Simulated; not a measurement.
# Cd2Dy2, PBE: a self-consistent calculation at fixed positions

Program: an electronic-structure code (development build), plane waves with its own PAW datasets. The cell is a known structure type with other elements put in, at an estimated volume. It was generated, and needn't be a real material.

## Input

Lengths are in Å, energies in eV and positions fractional. Keys for the starting density, mixing and convergence are left out.

```yaml
crystal:
  lattice:
    - [2.20778926, 3.82400238, 0.0]
    - [-2.20778926, 3.82400238, 0.0]
    - [0.0, 0.0, 7.2062733]
  atoms:
    - { symbol: Cd, position: [0.66667, 0.66666, 0.0], spin: 0.0 }
    - { symbol: Cd, position: [0.33334, 0.33333, 0.5], spin: 0.0 }
    - { symbol: Dy, position: [0.66667, 0.66666, 0.375], spin: 5.0 }
    - { symbol: Dy, position: [0.33334, 0.33333, 0.875], spin: -5.0 }
kpoints:
  mp_grid: { grid: [5, 5, 3], shift: [0.0, 0.0, 0.5] }
magnetization:
  spin_polarized: true
scf:
  occupations: { method: cold, width: 0.0224 }
hamiltonian:
  pseudopotentials: { kind: paw }
  xc: pbe
basis:
  ecutwfc: 420
```

## Result

- Free energy: -37715.9164 eV per cell, -9428.9791 eV per atom (its zero depends on the PAW datasets)
- Energy extrapolated to zero smearing: -37715.9164 eV per cell
- Valence electrons: 80
- k-points at the start of the run: 38 (the crystal's symmetry wasn't imposed)
- Spin: collinear
- Total spin moment of the cell: about 0.0 μB

Electrons near each atom are the smooth valence density's integral over a sphere (radii in Å: Cd 1.40, Dy 1.40). The spheres may overlap, only waves up to 11 Å⁻¹ are summed, and the values aren't ionic charges. The spin moments are the program's own, from other spheres that don't overlap.

| Atom | Electrons | Spin moment, μB |
|---|---|---|
| Cd 1 | 19.06 | 0.01 |
| Cd 2 | 19.06 | -0.01 |
| Dy 3 | 17.98 | 4.50 |
| Dy 4 | 17.98 | -4.50 |

Long-wave Fourier components of the smooth valence density, as its integral over the cell times exp(-iG·r), in electrons:

| h k l | d, Å | Re | Im |
|---|---|---|---|
| 0 1 0 | 3.824 | -29.9 | 0.00 |
| 1 0 0 | 3.824 | -29.9 | 0.00 |
| 1 1 0 | 3.824 | -29.9 | 0.00 |
| 0 0 2 | 3.603 | 30.0 | 28.1 |
| 0 1 1 | 3.378 | 16.6 | 8.39 |
| 0 1 -1 | 3.378 | -16.6 | 8.39 |
| 1 0 1 | 3.378 | 16.6 | 8.39 |
| 1 0 -1 | 3.378 | -16.6 | 8.39 |
| 1 1 1 | 3.378 | -16.6 | -8.39 |
| 1 1 -1 | 3.378 | 16.6 | -8.39 |
| 0 1 2 | 2.622 | -12.1 | -11.5 |
| 0 1 -2 | 2.622 | -12.1 | 11.5 |
| 1 0 2 | 2.622 | -12.1 | -11.5 |
| 1 0 -2 | 2.622 | -12.1 | 11.5 |

This state isn't known to be the ground state. An open f shell has many self-consistent states, and a run often ends in a higher one.
